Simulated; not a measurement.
# Ru4La2, r2SCAN: a self-consistent calculation at fixed positions

Program: an electronic-structure code (development build), plane waves with its own PAW datasets. The cell matches entry 1539030 of the Crystallography Open Database, at 1.005 times its volume per atom.

## Input

Lengths are in Å, energies in eV and positions fractional. Keys for the starting density, mixing and convergence are left out.

```yaml
crystal:
  lattice:
    - [0.0, 3.85814796, 3.85814796]
    - [3.85814796, 0.0, 3.85814796]
    - [3.85814796, 3.85814796, 0.0]
  atoms:
    - { symbol: Ru, position: [0.625, 0.625, 0.625] }
    - { symbol: Ru, position: [0.125, 0.625, 0.625] }
    - { symbol: Ru, position: [0.625, 0.625, 0.125] }
    - { symbol: Ru, position: [0.625, 0.125, 0.625] }
    - { symbol: La, position: [0.0, 0.0, 0.0] }
    - { symbol: La, position: [0.25, 0.25, 0.25] }
kpoints:
  mp_grid: { grid: [4, 4, 4], shift: [0.0, 0.0, 0.0] }
magnetization:
  spin_polarized: false
scf:
  occupations: { method: fermi_dirac }
  lower_state_search: "off"
hamiltonian:
  pseudopotentials: { kind: paw }
  xc: r2scan
basis:
  ecutwfc: 500
```

## Result

- Free energy: -36092.7972 eV per cell, -6015.4662 eV per atom (its zero depends on the PAW datasets)
- Energy extrapolated to zero smearing: -36092.6558 eV per cell
- Valence electrons: 86
- k-points at the start of the run: 8
- Spin: not polarised

Electrons near each atom are the smooth valence density's integral over a sphere (radii in Å: Ru 1.40, La 1.40). The spheres may overlap, only waves up to 11 Å⁻¹ are summed, and the values aren't ionic charges.

| Atom | Electrons |
|---|---|
| Ru 1 | 15.19 |
| Ru 2 | 15.19 |
| Ru 3 | 15.19 |
| Ru 4 | 15.19 |
| La 5 | 8.37 |
| La 6 | 8.37 |

Long-wave Fourier components of the smooth valence density, as its integral over the cell times exp(-iG·r), in electrons:

| h k l | d, Å | Re | Im |
|---|---|---|---|
| 0 1 0 | 4.455 | -11.1 | 11.1 |
| 1 0 0 | 4.455 | -11.1 | 11.1 |
| 1 1 1 | 4.455 | -11.1 | -11.1 |
| 0 0 1 | 4.455 | -11.1 | 11.1 |
| 1 1 2 | 2.728 | 6.49 | 0.00 |
| 1 -1 0 | 2.728 | 6.49 | 0.00 |
| 0 1 -1 | 2.728 | 6.49 | 0.00 |
| 1 0 -1 | 2.728 | 6.49 | 0.00 |
| 1 2 1 | 2.728 | 6.49 | 0.00 |
| 2 1 1 | 2.728 | 6.49 | 0.00 |
| 0 1 2 | 2.327 | 12.6 | 12.6 |
| 0 2 1 | 2.327 | 12.6 | 12.6 |
| 1 0 2 | 2.327 | 12.6 | 12.6 |
| 1 2 2 | 2.327 | 12.6 | -12.6 |

This state isn't known to be the ground state.
